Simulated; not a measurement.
# Al4Hg2Se8, PBE: a self-consistent calculation at fixed positions

Program: an electronic-structure code (development build), plane waves with its own PAW datasets. The cell is a slab in vacuum. It was generated, and needn't be a real material.

## Input

Lengths are in Å, energies in eV and positions fractional. Keys for the starting density, mixing and convergence are left out.

```yaml
crystal:
  lattice:
    - [6.687383, 0.0, 0.0]
    - [0.603099, -7.815621, 0.0]
    - [0.0, 0.0, 20.99431558]
  atoms:
    - { symbol: Al, position: [0.734075, 0.085406, 0.44781655] }
    - { symbol: Al, position: [0.104744, 0.606114, 0.58601561] }
    - { symbol: Hg, position: [0.230297, 0.338645, 0.44528421] }
    - { symbol: Hg, position: [0.593563, 0.856454, 0.59126001] }
    - { symbol: Se, position: [0.420628, 0.590847, 0.40536408] }
    - { symbol: Se, position: [0.770559, 0.120307, 0.55615922] }
    - { symbol: Se, position: [0.887765, 0.828465, 0.4177985] }
    - { symbol: Se, position: [0.245617, 0.343952, 0.56060436] }
    - { symbol: Se, position: [0.410216, 0.055545, 0.40879169] }
    - { symbol: Se, position: [0.775828, 0.574462, 0.54865737] }
    - { symbol: Se, position: [0.861656, 0.330566, 0.40763712] }
    - { symbol: Se, position: [0.224305, 0.859693, 0.5518946] }
    - { symbol: Al, position: [0.232461, 0.822413, 0.44754576] }
    - { symbol: Al, position: [0.594975, 0.363298, 0.59463592] }
kpoints:
  mp_grid: { grid: [3, 3, 1], shift: [0.0, 0.0, 0.0] }
magnetization:
  spin_polarized: false
scf:
  occupations: { method: fermi_dirac }
hamiltonian:
  pseudopotentials: { kind: paw }
  xc: pbe
basis:
  ecutwfc: 420
efield:
  axis: 3
  dipole_correction: true
  amplitude: -0.146
```

## Result

- Free energy: -73532.4395 eV per cell, -5252.3171 eV per atom (its zero depends on the PAW datasets)
- Energy extrapolated to zero smearing: -73532.3463 eV per cell
- Valence electrons: 180
- k-points at the start of the run: 5
- Spin: not polarised

Electrons near each atom are the smooth valence density's integral over a sphere (radii in Å: Al 1.40, Hg 1.40, Se 1.40). The spheres may overlap, only waves up to 11 Å⁻¹ are summed, and the values aren't ionic charges.

| Atom | Electrons |
|---|---|
| Al 1 | 2.57 |
| Al 2 | 2.29 |
| Hg 3 | 18.77 |
| Hg 4 | 18.63 |
| Se 5 | 15.02 |
| Se 6 | 15.23 |
| Se 7 | 15.10 |
| Se 8 | 15.24 |
| Se 9 | 15.17 |
| Se 10 | 15.11 |
| Se 11 | 14.97 |
| Se 12 | 15.26 |
| Al 13 | 2.56 |
| Al 14 | 2.18 |

Long-wave Fourier components of the smooth valence density, as its integral over the cell times exp(-iG·r), in electrons:

| h k l | d, Å | Re | Im |
|---|---|---|---|
| 0 0 1 | 20.994 | -159 | -7.59 |
| 0 0 2 | 10.497 | 103 | 10.2 |
| 0 1 0 | 7.816 | 1.40 | -1.97 |
| 0 1 1 | 7.324 | -9.59 | 9.28 |
| 0 1 -1 | 7.324 | 8.16 | -3.62 |
| 0 0 3 | 6.998 | -31.5 | -5.10 |
| 1 0 0 | 6.668 | -10.3 | -2.20 |
| 1 0 1 | 6.355 | -0.77 | -0.33 |
| 1 0 -1 | 6.355 | 15.1 | 6.50 |
| 0 1 2 | 6.269 | 13.8 | -15.7 |
| 0 1 -2 | 6.269 | -16.1 | 5.89 |
| 1 0 2 | 5.628 | 14.5 | 0.35 |
| 1 0 -2 | 5.628 | -12.9 | -10.8 |
| 1 1 0 | 5.277 | -22.6 | -0.58 |

This state isn't known to be the ground state.
